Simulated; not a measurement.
# As4Nb4ZnPd4, a composed functional: a self-consistent calculation at fixed positions

Program: an electronic-structure code (development build), plane waves with its own PAW datasets. The cell is a crystal's, with a point defect. It was generated, and needn't be a real material.

## Input

Lengths are in Å, energies in eV and positions fractional. Keys for the starting density, mixing and convergence are left out.

```yaml
crystal:
  lattice:
    - [-0.002085, -0.06254, 3.57888]
    - [5.09874, -4.947951, 1.872821]
    - [5.219973, 5.067099, -1.878572]
  atoms:
    - { symbol: As, position: [0.23157, 0.829324, 0.330856] }
    - { symbol: As, position: [0.01147, 0.722692, 0.8071] }
    - { symbol: As, position: [0.801669, 0.192241, 0.663017] }
    - { symbol: As, position: [0.997777, 0.25416, 0.211669] }
    - { symbol: Nb, position: [0.301365, 0.931725, 0.706231] }
    - { symbol: Nb, position: [0.311338, 0.316051, 0.928065] }
    - { symbol: Zn, position: [0.58984, 0.083517, 0.314459] }
    - { symbol: Nb, position: [0.797887, 0.680189, 0.079503] }
    - { symbol: Pd, position: [0.14707, 0.264363, 0.528215] }
    - { symbol: Pd, position: [0.403943, 0.470022, 0.346405] }
    - { symbol: Pd, position: [0.915831, 0.705702, 0.455283] }
    - { symbol: Pd, position: [0.585682, 0.480876, 0.69402] }
    - { symbol: Nb, position: [0.08784, 0.989713, 0.008411] }
kpoints:
  mp_grid: { grid: [5, 3, 3], shift: [0.5, 0.5, 0.0] }
magnetization:
  spin_polarized: false
scf:
  occupations: { method: fermi_dirac, width: 0.0909 }
  lower_state_search: "off"
hamiltonian:
  pseudopotentials: { kind: paw }
  xc: { exchange: { b88: 0.27, slater: 0.73 }, correlation: pbesol }
basis:
  ecutwfc: 420
```

## Result

- Free energy: -67582.0348 eV per cell, -5198.6181 eV per atom (its zero depends on the PAW datasets)
- Energy extrapolated to zero smearing: -67581.9488 eV per cell
- Valence electrons: 196
- k-points at the start of the run: 23
- Spin: not polarised

Electrons near each atom are the smooth valence density's integral over a sphere (radii in Å: As 1.40, Nb 1.40, Zn 1.40, Pd 1.40). The spheres may overlap, only waves up to 11 Å⁻¹ are summed, and the values aren't ionic charges.

| Atom | Electrons |
|---|---|
| As 1 | 15.32 |
| As 2 | 14.93 |
| As 3 | 16.35 |
| As 4 | 15.00 |
| Nb 5 | 12.06 |
| Nb 6 | 11.41 |
| Zn 7 | 12.03 |
| Nb 8 | 11.52 |
| Pd 9 | 18.60 |
| Pd 10 | 17.87 |
| Pd 11 | 18.20 |
| Pd 12 | 18.05 |
| Nb 13 | 11.87 |

Long-wave Fourier components of the smooth valence density, as its integral over the cell times exp(-iG·r), in electrons:

| h k l | d, Å | Re | Im |
|---|---|---|---|
| 0 0 1 | 7.246 | -28.8 | -0.75 |
| 0 1 0 | 7.078 | -7.93 | -6.78 |
| 0 1 1 | 5.158 | 11.4 | 2.83 |
| 0 1 -1 | 4.973 | 8.07 | 10.2 |
| 0 0 2 | 3.623 | -16.3 | 9.17 |
| 0 2 0 | 3.539 | -27.5 | 1.18 |
| 1 1 -1 | 3.404 | -7.03 | -12.3 |
| 1 0 -1 | 3.380 | 13.1 | 1.37 |
| 1 1 0 | 3.379 | 10.8 | 3.32 |
| 1 0 0 | 3.329 | 19.5 | -11.8 |
| 0 1 2 | 3.274 | -22.4 | -1.51 |
| 0 2 1 | 3.227 | 6.77 | 3.18 |
| 0 1 -2 | 3.178 | 21.7 | 5.37 |
| 0 2 -1 | 3.135 | 8.68 | -0.97 |

This state isn't known to be the ground state.
